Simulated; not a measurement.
# Hf2Ge4Sc2Au2, r2SCAN: a self-consistent calculation at fixed positions

Program: an electronic-structure code (development build), plane waves with its own PAW datasets. The cell is a stack of two films. It was generated, and needn't be a real material.

## Input

Lengths are in Å, energies in eV and positions fractional. Keys for the starting density, mixing and convergence are left out.

```yaml
crystal:
  lattice:
    - [3.477611, 0.052778, 0.024435]
    - [-0.052517, -3.576272, -0.030185]
    - [0.10121, 0.125648, 15.249018]
  atoms:
    - { symbol: Hf, position: [0.113359, 0.381192, 0.247423] }
    - { symbol: Hf, position: [0.113074, 0.874904, 0.480577] }
    - { symbol: Ge, position: [0.622715, 0.380377, 0.080359] }
    - { symbol: Ge, position: [0.117566, 0.906739, 0.080555] }
    - { symbol: Ge, position: [0.611923, 0.388465, 0.428624] }
    - { symbol: Ge, position: [0.630132, 0.885114, 0.300068] }
    - { symbol: Sc, position: [0.124529, 0.344026, 0.715339] }
    - { symbol: Sc, position: [0.114503, 0.354326, 0.914232] }
    - { symbol: Au, position: [0.629107, 0.886043, 0.619867] }
    - { symbol: Au, position: [0.617311, 0.853084, 0.817293] }
kpoints:
  mp_grid: { grid: [5, 5, 2], shift: [0.0, 0.0, 0.0] }
magnetization:
  spin_polarized: false
scf:
  occupations: { method: fermi_dirac, width: 0.0247 }
  lower_state_search: "off"
hamiltonian:
  pseudopotentials: { kind: paw }
  xc: r2scan
basis:
  ecutwfc: 500
```

## Result

- Free energy: -79289.3711 eV per cell, -7928.9371 eV per atom (its zero depends on the PAW datasets)
- Energy extrapolated to zero smearing: -79289.3681 eV per cell
- Valence electrons: 168
- k-points at the start of the run: 26
- Spin: not polarised

Electrons near each atom are the smooth valence density's integral over a sphere (radii in Å: Hf 1.40, Ge 1.40, Sc 1.40, Au 1.40). The spheres may overlap, only waves up to 11 Å⁻¹ are summed, and the values aren't ionic charges.

| Atom | Electrons |
|---|---|
| Hf 1 | 24.10 |
| Hf 2 | 24.17 |
| Ge 3 | 13.23 |
| Ge 4 | 13.22 |
| Ge 5 | 13.41 |
| Ge 6 | 13.41 |
| Sc 7 | 9.46 |
| Sc 8 | 9.41 |
| Au 9 | 18.04 |
| Au 10 | 18.00 |

Long-wave Fourier components of the smooth valence density, as its integral over the cell times exp(-iG·r), in electrons:

| h k l | d, Å | Re | Im |
|---|---|---|---|
| 0 0 1 | 15.246 | -16.6 | -15.3 |
| 0 0 2 | 7.623 | -4.01 | 0.94 |
| 0 0 3 | 5.082 | -13.6 | -5.18 |
| 0 0 4 | 3.812 | 14.1 | -12.5 |
| 0 1 0 | 3.575 | 10.4 | 7.34 |
| 0 1 -1 | 3.493 | 0.58 | -32.1 |
| 1 0 0 | 3.476 | 5.15 | -1.16 |
| 0 1 1 | 3.468 | -29.7 | -0.45 |
| 1 0 1 | 3.399 | -9.18 | -15.6 |
| 1 0 -1 | 3.380 | 12.3 | 10.8 |
| 0 1 -2 | 3.257 | 12.9 | 15.9 |
| 0 1 2 | 3.216 | 12.0 | 6.34 |
| 1 0 2 | 3.179 | 1.90 | -7.40 |
| 1 0 -2 | 3.147 | 6.15 | -0.72 |

This state isn't known to be the ground state.
